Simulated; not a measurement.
# Ir2P, r2SCAN: a self-consistent calculation at fixed positions

Program: an electronic-structure code (development build), plane waves with its own PAW datasets. The cell matches entry 1011371 of the Crystallography Open Database, at 1.016 times its volume per atom.

## Input

Lengths are in Å, energies in eV and positions fractional. Keys for the starting density, mixing and convergence are left out.

```yaml
crystal:
  lattice:
    - [0.0, 2.78245, 2.78245]
    - [2.78245, 0.0, 2.78245]
    - [2.78245, 2.78245, 0.0]
  atoms:
    - { symbol: Ir, position: [0.25, 0.25, 0.25] }
    - { symbol: Ir, position: [0.75, 0.75, 0.75] }
    - { symbol: P, position: [0.0, 0.0, 0.0] }
kpoints:
  mp_grid: { grid: [6, 6, 6], shift: [0.0, 0.0, 0.0] }
magnetization:
  spin_polarized: false
scf:
  occupations: { method: fermi_dirac, width: 0.0854 }
  lower_state_search: "off"
hamiltonian:
  pseudopotentials: { kind: paw }
  xc: r2scan
basis:
  ecutwfc: 500
```

## Result

- Free energy: -24658.0245 eV per cell, -8219.3415 eV per atom (its zero depends on the PAW datasets)
- Energy extrapolated to zero smearing: -24658.0104 eV per cell
- Valence electrons: 39
- k-points at the start of the run: 16
- Spin: not polarised

Electrons near each atom are the smooth valence density's integral over a sphere (radii in Å: Ir 1.40, P 1.39). The spheres may overlap, only waves up to 11 Å⁻¹ are summed, and the values aren't ionic charges.

| Atom | Electrons |
|---|---|
| Ir 1 | 16.35 |
| Ir 2 | 16.35 |
| P 3 | 5.68 |

Long-wave Fourier components of the smooth valence density, as its integral over the cell times exp(-iG·r), in electrons:

| h k l | d, Å | Re | Im |
|---|---|---|---|
| 0 0 1 | 3.213 | 1.97 | 0.00 |
| 0 1 0 | 3.213 | 1.97 | 0.00 |
| 1 0 0 | 3.213 | 1.97 | 0.00 |
| 1 1 1 | 3.213 | 1.97 | 0.00 |
| 0 1 1 | 2.782 | -17.0 | 0.00 |
| 1 0 1 | 2.782 | -17.0 | 0.00 |
| 1 1 0 | 2.782 | -17.0 | 0.00 |
| 0 1 -1 | 1.968 | 11.3 | 0.00 |
| 1 0 -1 | 1.968 | 11.3 | 0.00 |
| 1 1 2 | 1.968 | 11.3 | 0.00 |
| 1 2 1 | 1.968 | 11.3 | 0.00 |
| 1 -1 0 | 1.968 | 11.3 | 0.00 |
| 2 1 1 | 1.968 | 11.3 | 0.00 |
| 1 1 -1 | 1.678 | -0.20 | 0.00 |

This state isn't known to be the ground state.
